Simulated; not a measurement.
# Ge4Ca2Be4, PBEsol: a self-consistent calculation at fixed positions

Program: an electronic-structure code (development build), plane waves with its own PAW datasets. The cell is strained, with displaced atoms. It was generated, and needn't be a real material.

## Input

Lengths are in Å, energies in eV and positions fractional. Keys for the starting density, mixing and convergence are left out.

```yaml
crystal:
  lattice:
    - [3.868388, 0.002837, -0.000644]
    - [0.002837, 3.876894, -0.002096]
    - [-0.001589, -0.005173, 9.547763]
  atoms:
    - { symbol: Ge, position: [0.21748, 0.300818, 0.36363] }
    - { symbol: Ge, position: [0.752783, 0.748292, 0.623938] }
    - { symbol: Ca, position: [0.309888, 0.216912, 0.770501] }
    - { symbol: Ca, position: [0.710805, 0.718251, 0.27898] }
    - { symbol: Be, position: [0.276733, 0.242951, 0.119023] }
    - { symbol: Be, position: [0.733158, 0.759522, 0.902776] }
    - { symbol: Ge, position: [0.716664, 0.244442, 0.983435] }
    - { symbol: Ge, position: [0.261992, 0.735948, 0.006867] }
    - { symbol: Be, position: [0.78283, 0.254324, 0.477074] }
    - { symbol: Be, position: [0.25746, 0.738853, 0.488036] }
kpoints:
  mp_grid: { grid: [5, 5, 2], shift: [0.0, 0.0, 0.5] }
magnetization:
  spin_polarized: false
scf:
  occupations: { method: gaussian, width: 0.1387 }
  lower_state_search: "off"
hamiltonian:
  pseudopotentials: { kind: paw }
  xc: pbesol
basis:
  ecutwfc: 420
```

## Result

- Free energy: -20962.6494 eV per cell, -2096.2649 eV per atom (its zero depends on the PAW datasets)
- Energy extrapolated to zero smearing: -20962.6366 eV per cell
- Valence electrons: 84
- k-points at the start of the run: 25
- Spin: not polarised

Electrons near each atom are the smooth valence density's integral over a sphere (radii in Å: Ge 1.40, Ca 1.40, Be 1.31). The spheres may overlap, only waves up to 11 Å⁻¹ are summed, and the values aren't ionic charges.

| Atom | Electrons |
|---|---|
| Ge 1 | 13.55 |
| Ge 2 | 13.15 |
| Ca 3 | 8.69 |
| Ca 4 | 8.76 |
| Be 5 | 2.33 |
| Be 6 | 2.66 |
| Ge 7 | 13.55 |
| Ge 8 | 13.48 |
| Be 9 | 2.25 |
| Be 10 | 2.19 |

Long-wave Fourier components of the smooth valence density, as its integral over the cell times exp(-iG·r), in electrons:

| h k l | d, Å | Re | Im |
|---|---|---|---|
| 0 0 1 | 9.548 | 7.10 | -0.42 |
| 0 0 2 | 4.774 | 10.3 | 6.52 |
| 0 1 0 | 3.877 | -4.13 | 0.54 |
| 1 0 0 | 3.868 | -5.02 | 0.30 |
| 0 1 -1 | 3.593 | 4.63 | -8.03 |
| 0 1 1 | 3.591 | -0.01 | 2.34 |
| 1 0 -1 | 3.586 | 0.97 | -0.30 |
| 1 0 1 | 3.585 | -10.9 | -5.30 |
| 0 0 3 | 3.183 | 33.9 | 2.90 |
| 0 1 -2 | 3.011 | -20.2 | 4.86 |
| 0 1 2 | 3.008 | 19.8 | -0.97 |
| 1 0 -2 | 3.006 | -14.1 | 0.76 |
| 1 0 2 | 3.005 | 14.9 | 1.72 |
| 1 1 0 | 2.740 | -9.93 | 2.07 |

This state isn't known to be the ground state.
